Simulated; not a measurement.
# O2NiNa, PBE: a self-consistent calculation at fixed positions

Program: an electronic-structure code (development build), plane waves with its own PAW datasets. The cell is strained, with displaced atoms. It was generated, and needn't be a real material.

## Input

Lengths are in Å, energies in eV and positions fractional. Keys for the starting density, mixing and convergence are left out.

```yaml
crystal:
  lattice:
    - [-0.002877, 2.96277, 0.020395]
    - [2.682753, -1.484066, -0.014247]
    - [-0.705153, 1.444758, -5.183404]
  atoms:
    - { symbol: O, position: [0.279304, 0.756445, 0.210398] }
    - { symbol: O, position: [0.729782, 0.250959, 0.796909] }
    - { symbol: Ni, position: [0.999269, 0.007605, 0.997582] }
    - { symbol: Na, position: [0.508678, 0.50908, 0.50359] }
kpoints:
  mp_grid: { grid: [7, 7, 4], shift: [0.5, 0.0, 0.5] }
magnetization:
  spin_polarized: false
scf:
  occupations: { method: methfessel_paxton, width: 0.2504 }
  lower_state_search: "off"
hamiltonian:
  pseudopotentials: { kind: paw }
  xc: pbe
basis:
  ecutwfc: 420
```

## Result

- Free energy: -8460.1894 eV per cell, -2115.0474 eV per atom (its zero depends on the PAW datasets)
- Energy extrapolated to zero smearing: -8460.1841 eV per cell
- Valence electrons: 39
- k-points at the start of the run: 98
- Spin: not polarised

Electrons near each atom are the smooth valence density's integral over a sphere (radii in Å: O 0.95, Ni 1.38, Na 1.40). The spheres may overlap, only waves up to 11 Å⁻¹ are summed, and the values aren't ionic charges.

| Atom | Electrons |
|---|---|
| O 1 | 5.58 |
| O 2 | 5.60 |
| Ni 3 | 17.88 |
| Na 4 | 8.63 |

Long-wave Fourier components of the smooth valence density, as its integral over the cell times exp(-iG·r), in electrons:

| h k l | d, Å | Re | Im |
|---|---|---|---|
| 0 0 1 | 5.194 | 11.1 | 0.35 |
| 0 1 0 | 2.658 | 6.45 | -0.25 |
| 0 0 2 | 2.597 | 11.9 | 0.41 |
| 1 0 0 | 2.554 | 4.98 | 0.43 |
| 1 -1 1 | 2.546 | 5.11 | 0.98 |
| 0 1 -1 | 2.505 | 10.9 | -0.98 |
| 1 -1 0 | 2.484 | 10.7 | 0.70 |
| 1 0 1 | 2.463 | 10.6 | 0.17 |
| 0 1 1 | 2.248 | 23.8 | -1.14 |
| 1 0 -1 | 2.151 | 22.7 | -0.33 |
| 1 -1 2 | 2.129 | 22.5 | 0.37 |
| 1 -1 -1 | 2.025 | 2.80 | 0.22 |
| 1 0 2 | 1.998 | 2.94 | 1.06 |
| 0 1 -2 | 1.995 | 1.99 | -0.83 |

This state isn't known to be the ground state.
